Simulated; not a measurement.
# Ru3B2Ce, PBE: a self-consistent calculation at fixed positions

Program: an electronic-structure code (development build), plane waves with its own PAW datasets. The cell matches entry 1510974 of the Crystallography Open Database, at 0.961 times its volume per atom.

## Input

Lengths are in Å, energies in eV and positions fractional. Keys for the starting density, mixing and convergence are left out.

```yaml
crystal:
  lattice:
    - [5.45446794, 0.0, 0.0]
    - [-2.72723397, 4.72370542, 0.0]
    - [0.0, 0.0, 2.95174843]
  atoms:
    - { symbol: Ru, position: [0.5, 0.0, 0.5], spin: 2.0 }
    - { symbol: Ru, position: [0.5, 0.5, 0.5], spin: 2.0 }
    - { symbol: Ru, position: [0.0, 0.5, 0.5], spin: 2.0 }
    - { symbol: B, position: [0.3333, 0.6667, 0.0], spin: 0.0 }
    - { symbol: B, position: [0.6666, 0.3333, 0.0], spin: 0.0 }
    - { symbol: Ce, position: [0.0, 0.0, 0.0], spin: 1.0 }
kpoints:
  mp_grid: { grid: [4, 4, 6], shift: [0.0, 0.0, 0.0] }
magnetization:
  spin_polarized: true
scf:
  occupations: { method: fermi_dirac, width: 0.0449 }
hamiltonian:
  pseudopotentials: { kind: paw }
  xc: pbe
basis:
  ecutwfc: 420
```

## Result

- Free energy: -24526.3342 eV per cell, -4087.7224 eV per atom (its zero depends on the PAW datasets)
- Energy extrapolated to zero smearing: -24526.3209 eV per cell
- Valence electrons: 66
- k-points at the start of the run: 28
- Spin: collinear, with every site's spin moment under 0.01 μB

Electrons near each atom are the smooth valence density's integral over a sphere (radii in Å: Ru 1.40, B 1.15, Ce 1.40). The spheres may overlap, only waves up to 11 Å⁻¹ are summed, and the values aren't ionic charges.

| Atom | Electrons |
|---|---|
| Ru 1 | 15.67 |
| Ru 2 | 15.67 |
| Ru 3 | 15.67 |
| B 4 | 3.31 |
| B 5 | 3.31 |
| Ce 6 | 9.57 |

Long-wave Fourier components of the smooth valence density, as its integral over the cell times exp(-iG·r), in electrons:

| h k l | d, Å | Re | Im |
|---|---|---|---|
| 1 0 0 | 4.724 | -7.17 | 0.00 |
| 1 -1 0 | 4.724 | -7.17 | 0.00 |
| 0 1 0 | 4.724 | -7.17 | 0.00 |
| 0 0 1 | 2.952 | -21.4 | 0.00 |
| 2 -1 0 | 2.727 | -2.81 | 0.00 |
| 1 1 0 | 2.727 | -2.81 | 0.00 |
| 1 -2 0 | 2.727 | -2.81 | 0.00 |
| 1 0 1 | 2.503 | 10.1 | 0.00 |
| 1 0 -1 | 2.503 | 10.1 | 0.00 |
| 1 -1 1 | 2.503 | 10.1 | 0.00 |
| 1 -1 -1 | 2.503 | 10.1 | 0.00 |
| 0 1 1 | 2.503 | 10.1 | 0.00 |
| 0 1 -1 | 2.503 | 10.1 | 0.00 |
| 2 0 0 | 2.362 | 23.9 | 0.00 |

This state isn't known to be the ground state. An open f shell has many self-consistent states, and a run often ends in a higher one.
